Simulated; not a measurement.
# Cr2O2Br2, a composed functional: a self-consistent calculation at fixed positions

Program: an electronic-structure code (development build), plane waves with its own PAW datasets. The cell is strained, with displaced atoms. It was generated, and needn't be a real material.

## Input

Lengths are in Å, energies in eV and positions fractional. Keys for the starting density, mixing and convergence are left out.

```yaml
crystal:
  lattice:
    - [3.881774, -0.000916, -0.029508]
    - [-0.000766, 3.216286, -0.021566]
    - [-0.06386, -0.055783, 8.557333]
  atoms:
    - { symbol: Cr, position: [0.25885, 0.259218, 0.099862], spin: 3.0 }
    - { symbol: Cr, position: [0.753478, 0.755744, 0.89921], spin: 3.0 }
    - { symbol: O, position: [0.256812, 0.751706, 0.962761] }
    - { symbol: O, position: [0.769938, 0.267783, 0.030929] }
    - { symbol: Br, position: [0.239321, 0.757258, 0.324064] }
    - { symbol: Br, position: [0.763031, 0.259026, 0.682391] }
kpoints:
  mp_grid: { grid: [3, 3, 1], shift: [0, 0, 0] }
magnetization:
  spin_polarized: true
scf:
  occupations: { method: gaussian, width: 0.0104 }
hamiltonian:
  pseudopotentials: { kind: paw }
  xc: { exchange: pbesol, correlation: pbesol, exx: { coeff: 0.37 } }
basis:
  ecutwfc: 420
```

## Result

The hybrid ran on the mesh above. Its free energy and density were then corrected to a 5×6×2 mesh, by adding the change that a PBEsol run showed between the two meshes.

- Free energy: -13370.9316 eV per cell, -2228.4886 eV per atom (its zero depends on the PAW datasets)
- Valence electrons: 54
- k-points at the start of the run: 5
- Spin: collinear
- Total spin moment of the cell: about 6.0 μB

Electrons near each atom are the smooth valence density's integral over a sphere (radii in Å: Cr 1.40, O 0.95, Br 1.40). The spheres may overlap, only waves up to 11 Å⁻¹ are summed, and the values aren't ionic charges. The spin moments are the program's own, from other spheres that don't overlap.

| Atom | Electrons | Spin moment, μB |
|---|---|---|
| Cr 1 | 13.62 | 2.52 |
| Cr 2 | 13.78 | 2.47 |
| O 3 | 5.81 | 0.00 |
| O 4 | 5.83 | 0.00 |
| Br 5 | 6.17 | -0.03 |
| Br 6 | 6.20 | -0.03 |

Long-wave Fourier components of the smooth valence density, as its integral over the cell times exp(-iG·r), in electrons:

| h k l | d, Å | Re | Im |
|---|---|---|---|
| 0 0 1 | 8.556 | 27.0 | 0.40 |
| 0 0 2 | 4.278 | 10.4 | 0.67 |
| 1 0 0 | 3.881 | 0.68 | -0.01 |
| 1 0 -1 | 3.555 | 16.4 | -0.22 |
| 1 0 1 | 3.515 | -16.5 | 0.46 |
| 0 1 0 | 3.216 | -0.74 | 0.04 |
| 0 1 -1 | 3.024 | 6.92 | -0.48 |
| 0 1 1 | 2.997 | -8.15 | 0.22 |
| 1 0 -2 | 2.896 | 9.51 | -0.48 |
| 1 0 2 | 2.853 | -9.55 | 0.20 |
| 0 0 3 | 2.852 | 6.42 | 0.06 |
| 0 1 -2 | 2.587 | 21.9 | -1.18 |
| 0 1 2 | 2.554 | -22.5 | 1.01 |
| 1 -1 0 | 2.477 | 4.70 | 0.16 |

This state isn't known to be the ground state.
